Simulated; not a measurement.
# SbNaF6, PBE: a self-consistent calculation at fixed positions

Program: an electronic-structure code (development build), plane waves with its own PAW datasets. The cell is strained, with displaced atoms. It was generated, and needn't be a real material.

## Input

Lengths are in Å, energies in eV and positions fractional. Keys for the starting density, mixing and convergence are left out.

```yaml
crystal:
  lattice:
    - [-0.022455, 3.959539, 3.86506]
    - [4.013621, -0.084997, 3.927602]
    - [3.998076, 4.006536, -0.069453]
  atoms:
    - { symbol: Sb, position: [0.007351, 0.016161, 0.966139] }
    - { symbol: Na, position: [0.503813, 0.511983, 0.499353] }
    - { symbol: F, position: [0.74553, 0.24059, 0.237029] }
    - { symbol: F, position: [0.221427, 0.783093, 0.207727] }
    - { symbol: F, position: [0.21002, 0.784954, 0.780318] }
    - { symbol: F, position: [0.768714, 0.220657, 0.784284] }
    - { symbol: F, position: [0.240656, 0.223239, 0.763748] }
    - { symbol: F, position: [0.756602, 0.777703, 0.22236] }
kpoints:
  mp_grid: { grid: [4, 4, 4], shift: [0.0, 0.0, 0.0] }
magnetization:
  spin_polarized: false
scf:
  occupations: { method: cold, width: 0.2702 }
  lower_state_search: "off"
hamiltonian:
  pseudopotentials: { kind: paw }
  xc: pbe
basis:
  ecutwfc: 420
```

## Result

- Free energy: -12821.7343 eV per cell, -1602.7168 eV per atom (its zero depends on the PAW datasets)
- Energy extrapolated to zero smearing: -12821.7343 eV per cell
- Valence electrons: 66
- k-points at the start of the run: 36
- Spin: not polarised

Electrons near each atom are the smooth valence density's integral over a sphere (radii in Å: Sb 1.40, Na 1.40, F 0.96). The spheres may overlap, only waves up to 11 Å⁻¹ are summed, and the values aren't ionic charges.

| Atom | Electrons |
|---|---|
| Sb 1 | 15.93 |
| Na 2 | 8.61 |
| F 3 | 6.73 |
| F 4 | 6.80 |
| F 5 | 6.93 |
| F 6 | 6.91 |
| F 7 | 6.88 |
| F 8 | 6.77 |

Long-wave Fourier components of the smooth valence density, as its integral over the cell times exp(-iG·r), in electrons:

| h k l | d, Å | Re | Im |
|---|---|---|---|
| 0 1 0 | 4.670 | 9.99 | -0.69 |
| 0 0 1 | 4.647 | 9.75 | 2.17 |
| 1 0 0 | 4.573 | 7.41 | 0.03 |
| 1 1 1 | 4.539 | 9.17 | 1.56 |
| 1 0 1 | 4.024 | 30.8 | 2.62 |
| 0 1 1 | 4.017 | 30.5 | 2.89 |
| 1 1 0 | 3.929 | 29.9 | -1.33 |
| 0 1 -1 | 2.859 | 5.26 | -2.56 |
| 1 -1 0 | 2.856 | 5.31 | -1.78 |
| 1 1 2 | 2.829 | 5.28 | 2.52 |
| 1 0 -1 | 2.812 | 4.48 | -3.88 |
| 1 2 1 | 2.806 | 4.90 | -0.78 |
| 2 1 1 | 2.766 | 4.68 | -0.47 |
| 1 -1 1 | 2.449 | -0.81 | 1.55 |

This state isn't known to be the ground state.
